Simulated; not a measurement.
# Cd4F8, PBE: a self-consistent calculation at fixed positions

Program: an electronic-structure code (development build), plane waves with its own PAW datasets. The cell is strained, with displaced atoms. It was generated, and needn't be a real material.

## Input

Lengths are in Å, energies in eV and positions fractional. Keys for the starting density, mixing and convergence are left out.

```yaml
crystal:
  lattice:
    - [-2.612936, 5.318927, 2.60334]
    - [2.655095, -2.685154, 5.300219]
    - [2.695234, 2.705548, -0.009872]
  atoms:
    - { symbol: Cd, position: [0.992211, 0.979562, 0.989697] }
    - { symbol: Cd, position: [0.989455, 0.524845, 0.509345] }
    - { symbol: Cd, position: [0.492437, 0.760319, 0.769045] }
    - { symbol: Cd, position: [0.489733, 0.210024, 0.278262] }
    - { symbol: F, position: [0.108673, 0.181082, 0.452187] }
    - { symbol: F, position: [0.084132, 0.690916, 0.961248] }
    - { symbol: F, position: [0.614895, 0.925894, 0.235564] }
    - { symbol: F, position: [0.629331, 0.412907, 0.693286] }
    - { symbol: F, position: [0.372188, 0.545946, 0.308626] }
    - { symbol: F, position: [0.399814, 0.073014, 0.764709] }
    - { symbol: F, position: [0.878858, 0.329313, 0.051915] }
    - { symbol: F, position: [0.876513, 0.814536, 0.543364] }
kpoints:
  mp_grid: { grid: [3, 3, 5], shift: [0.5, 0.0, 0.5] }
magnetization:
  spin_polarized: false
scf:
  occupations: { method: fermi_dirac }
  lower_state_search: "off"
hamiltonian:
  pseudopotentials: { kind: paw }
  xc: pbe
basis:
  ecutwfc: 420
```

## Result

- Free energy: -39486.4587 eV per cell, -3290.5382 eV per atom (its zero depends on the PAW datasets)
- Energy extrapolated to zero smearing: -39486.4587 eV per cell
- Valence electrons: 136
- k-points at the start of the run: 23
- Spin: not polarised

Electrons near each atom are the smooth valence density's integral over a sphere (radii in Å: Cd 1.40, F 0.96). The spheres may overlap, only waves up to 11 Å⁻¹ are summed, and the values aren't ionic charges.

| Atom | Electrons |
|---|---|
| Cd 1 | 18.69 |
| Cd 2 | 18.72 |
| Cd 3 | 18.56 |
| Cd 4 | 18.83 |
| F 5 | 6.69 |
| F 6 | 6.76 |
| F 7 | 6.75 |
| F 8 | 6.70 |
| F 9 | 6.67 |
| F 10 | 6.78 |
| F 11 | 6.69 |
| F 12 | 6.76 |

Long-wave Fourier components of the smooth valence density, as its integral over the cell times exp(-iG·r), in electrons:

| h k l | d, Å | Re | Im |
|---|---|---|---|
| 0 1 0 | 6.399 | 5.23 | 4.35 |
| 1 0 0 | 6.078 | 0.95 | 2.31 |
| 1 -1 0 | 4.873 | -5.11 | -6.80 |
| 1 1 0 | 4.053 | -7.17 | 5.18 |
| 1 0 1 | 3.643 | 2.29 | 1.48 |
| 0 0 1 | 3.643 | -4.03 | 1.34 |
| 1 -1 1 | 3.252 | 2.48 | 3.99 |
| 0 1 1 | 3.234 | -1.22 | 2.81 |
| 0 2 0 | 3.199 | 0.07 | -2.95 |
| 0 1 -1 | 3.102 | 45.8 | 5.92 |
| 1 1 1 | 3.087 | 55.1 | 1.27 |
| 1 -2 0 | 3.071 | 52.4 | -1.54 |
| 2 0 0 | 3.039 | 60.1 | 6.75 |
| 2 -1 0 | 2.963 | 6.60 | -6.89 |

This state isn't known to be the ground state.
